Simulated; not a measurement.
# Rh6Tm2B4, r2SCAN: a self-consistent calculation at fixed positions

Program: an electronic-structure code (development build), plane waves with its own PAW datasets. The cell is a slab in vacuum. It was generated, and needn't be a real material.

## Input

Lengths are in Å, energies in eV and positions fractional. Keys for the starting density, mixing and convergence are left out.

```yaml
crystal:
  lattice:
    - [5.675512, 0.0, 0.0]
    - [-0.272699, -2.967818, 0.0]
    - [0.0, 0.0, 24.84820701]
  atoms:
    - { symbol: Rh, position: [0.675203, 0.527768, 0.36731751] }
    - { symbol: Rh, position: [0.191148, 0.675997, 0.55408901] }
    - { symbol: Rh, position: [0.909361, 0.596649, 0.46598391] }
    - { symbol: Rh, position: [0.410382, 0.720872, 0.65499768] }
    - { symbol: Rh, position: [0.15516, 0.575361, 0.36584543] }
    - { symbol: Rh, position: [0.670981, 0.750549, 0.56150516] }
    - { symbol: Tm, position: [0.426368, 0.079794, 0.46762479] }
    - { symbol: Tm, position: [0.965294, 0.324742, 0.65792301] }
    - { symbol: B, position: [0.425006, 0.046663, 0.342077] }
    - { symbol: B, position: [0.917351, 0.138862, 0.52619717] }
    - { symbol: B, position: [0.936628, 0.070625, 0.40539537] }
    - { symbol: B, position: [0.421509, 0.226622, 0.58647717] }
kpoints:
  mp_grid: { grid: [3, 6, 1], shift: [0.5, 0.0, 0.0] }
magnetization:
  spin_polarized: false
scf:
  occupations: { method: gaussian, width: 0.0146 }
hamiltonian:
  pseudopotentials: { kind: paw }
  xc: r2scan
efield:
  axis: 3
  dipole_correction: true
basis:
  ecutwfc: 500
```

## Result

- Free energy: -64963.6083 eV per cell, -5413.6340 eV per atom (its zero depends on the PAW datasets)
- Energy extrapolated to zero smearing: -64963.6045 eV per cell
- Valence electrons: 160
- k-points at the start of the run: 10
- Spin: not polarised

Electrons near each atom are the smooth valence density's integral over a sphere (radii in Å: Rh 1.40, Tm 1.40, B 1.15). The spheres may overlap, only waves up to 11 Å⁻¹ are summed, and the values aren't ionic charges.

| Atom | Electrons |
|---|---|
| Rh 1 | 16.44 |
| Rh 2 | 16.68 |
| Rh 3 | 16.80 |
| Rh 4 | 16.26 |
| Rh 5 | 16.46 |
| Rh 6 | 16.73 |
| Tm 7 | 20.96 |
| Tm 8 | 20.93 |
| B 9 | 2.74 |
| B 10 | 3.19 |
| B 11 | 3.03 |
| B 12 | 3.09 |

Long-wave Fourier components of the smooth valence density, as its integral over the cell times exp(-iG·r), in electrons:

| h k l | d, Å | Re | Im |
|---|---|---|---|
| 0 0 1 | 24.848 | -124 | 9.63 |
| 0 0 2 | 12.424 | 45.6 | -7.42 |
| 0 0 3 | 8.283 | 18.4 | -4.39 |
| 0 0 4 | 6.212 | -29.9 | 11.9 |
| 1 0 0 | 5.652 | 1.39 | -4.60 |
| 1 0 1 | 5.511 | 4.54 | 7.64 |
| 1 0 -1 | 5.511 | -1.77 | -1.71 |
| 1 0 2 | 5.144 | -11.0 | -3.71 |
| 1 0 -2 | 5.144 | -2.94 | 4.13 |
| 0 0 5 | 4.970 | -0.85 | -5.82 |
| 1 0 3 | 4.668 | 12.0 | -3.25 |
| 1 0 -3 | 4.668 | 7.48 | 0.12 |
| 1 0 4 | 4.181 | -5.78 | 5.58 |
| 1 0 -4 | 4.181 | -6.90 | -6.27 |

This state isn't known to be the ground state.
